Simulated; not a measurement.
# EuSe, PBE: a self-consistent calculation at fixed positions

Program: an electronic-structure code (development build), plane waves with its own PAW datasets. The cell is a known structure type with other elements put in, then strained and with its atoms displaced. It was generated, and needn't be a real material.

## Input

Lengths are in Å, energies in eV and positions fractional. Keys for the starting density, mixing and convergence are left out.

```yaml
crystal:
  lattice:
    - [0.034324, 3.185128, 3.182895]
    - [3.220281, 0.019516, 3.197703]
    - [3.24335, 3.223005, -0.003553]
  atoms:
    - { symbol: Eu, position: [0.061703, 0.921148, 0.967374] }
    - { symbol: Se, position: [0.530351, 0.520466, 0.492116] }
kpoints:
  mp_grid: { grid: [5, 5, 5], shift: [0.0, 0.5, 0.0] }
magnetization:
  spin_polarized: false
scf:
  occupations: { method: fermi_dirac, width: 0.0228 }
  lower_state_search: "off"
hamiltonian:
  pseudopotentials: { kind: paw }
  xc: pbe
basis:
  ecutwfc: 420
```

## Result

- Free energy: -14231.9596 eV per cell, -7115.9798 eV per atom (its zero depends on the PAW datasets)
- Energy extrapolated to zero smearing: -14231.9352 eV per cell
- Valence electrons: 33
- k-points at the start of the run: 63
- Spin: not polarised

Electrons near each atom are the smooth valence density's integral over a sphere (radii in Å: Eu 1.40, Se 1.40). The spheres may overlap, only waves up to 11 Å⁻¹ are summed, and the values aren't ionic charges.

| Atom | Electrons |
|---|---|
| Eu 1 | 14.71 |
| Se 2 | 15.04 |

Long-wave Fourier components of the smooth valence density, as its integral over the cell times exp(-iG·r), in electrons:

| h k l | d, Å | Re | Im |
|---|---|---|---|
| 0 0 1 | 3.720 | -1.23 | 1.71 |
| 1 1 1 | 3.715 | -1.09 | 6.84 |
| 0 1 0 | 3.685 | -2.26 | 6.99 |
| 1 0 0 | 3.662 | -1.63 | -1.94 |
| 0 1 1 | 3.214 | 19.2 | 5.68 |
| 1 0 1 | 3.194 | 21.3 | -3.45 |
| 1 1 0 | 3.192 | 20.9 | -2.48 |
| 1 1 2 | 2.286 | 14.9 | 1.68 |
| 1 2 1 | 2.269 | 13.0 | 1.82 |
| 0 1 -1 | 2.264 | 15.5 | 0.51 |
| 1 0 -1 | 2.261 | 14.4 | -6.07 |
| 2 1 1 | 2.251 | 14.9 | -4.40 |
| 1 -1 0 | 2.245 | 13.2 | -6.03 |
| 1 2 2 | 1.946 | -3.96 | 7.45 |

This state isn't known to be the ground state.
